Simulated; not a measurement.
# Cs3GaF6, r2SCAN: a self-consistent calculation at fixed positions

Program: an electronic-structure code (development build), plane waves with its own PAW datasets. The cell is a slab in vacuum. It was generated, and needn't be a real material.

## Input

Lengths are in Å, energies in eV and positions fractional. Keys for the starting density, mixing and convergence are left out.

```yaml
crystal:
  lattice:
    - [6.854181, 0.0, 0.0]
    - [-3.349696, 5.910795, 0.0]
    - [0.0, 0.0, 21.54283051]
  atoms:
    - { symbol: Cs, position: [0.805105, 0.200745, 0.41093865] }
    - { symbol: Cs, position: [0.450857, 0.522763, 0.53912927] }
    - { symbol: Cs, position: [0.132915, 0.859094, 0.47129118] }
    - { symbol: Ga, position: [0.799283, 0.21671, 0.60543718] }
    - { symbol: F, position: [0.331889, 0.67573, 0.39456282] }
    - { symbol: F, position: [0.722999, 0.663343, 0.39862116] }
    - { symbol: F, position: [0.924005, 0.054343, 0.5539107] }
    - { symbol: F, position: [0.534514, 0.071852, 0.55229342] }
    - { symbol: F, position: [0.917047, 0.460381, 0.54649747] }
    - { symbol: F, position: [0.335552, 0.258087, 0.39697066] }
kpoints:
  mp_grid: { grid: [3, 3, 1], shift: [0.5, 0.5, 0.0] }
magnetization:
  spin_polarized: false
scf:
  occupations: { method: fermi_dirac, width: 0.0225 }
  lower_state_search: "off"
hamiltonian:
  pseudopotentials: { kind: paw }
  xc: r2scan
efield:
  axis: 3
  dipole_correction: true
  amplitude: 0.261
basis:
  ecutwfc: 500
```

## Result

- Free energy: -25709.7202 eV per cell, -2570.9720 eV per atom (its zero depends on the PAW datasets)
- Energy extrapolated to zero smearing: -25709.6947 eV per cell
- Valence electrons: 82
- k-points at the start of the run: 5
- Spin: not polarised

Electrons near each atom are the smooth valence density's integral over a sphere (radii in Å: Cs 1.40, Ga 1.40, F 0.96). The spheres may overlap, only waves up to 11 Å⁻¹ are summed, and the values aren't ionic charges.

| Atom | Electrons |
|---|---|
| Cs 1 | 6.66 |
| Cs 2 | 6.66 |
| Cs 3 | 6.69 |
| Ga 4 | 12.06 |
| F 5 | 6.54 |
| F 6 | 6.53 |
| F 7 | 6.68 |
| F 8 | 6.69 |
| F 9 | 6.70 |
| F 10 | 6.54 |

Long-wave Fourier components of the smooth valence density, as its integral over the cell times exp(-iG·r), in electrons:

| h k l | d, Å | Re | Im |
|---|---|---|---|
| 0 0 1 | 21.543 | -71.3 | -2.51 |
| 0 0 2 | 10.771 | 43.5 | 2.14 |
| 0 0 3 | 7.181 | -10.0 | 2.44 |
| 1 0 0 | 5.963 | 1.19 | 12.9 |
| 0 1 0 | 5.911 | 1.09 | -13.0 |
| 1 -1 0 | 5.896 | -10.0 | 7.42 |
| 1 0 1 | 5.747 | -11.1 | -5.34 |
| 1 0 -1 | 5.747 | 7.89 | -15.7 |
| 0 1 1 | 5.700 | 8.14 | 15.1 |
| 0 1 -1 | 5.700 | -11.0 | 5.89 |
| 1 -1 1 | 5.687 | 4.85 | -14.8 |
| 1 -1 -1 | 5.687 | 12.3 | 3.93 |
| 0 0 4 | 5.386 | -17.0 | -10.2 |
| 1 0 2 | 5.217 | 18.0 | -3.43 |

This state isn't known to be the ground state.
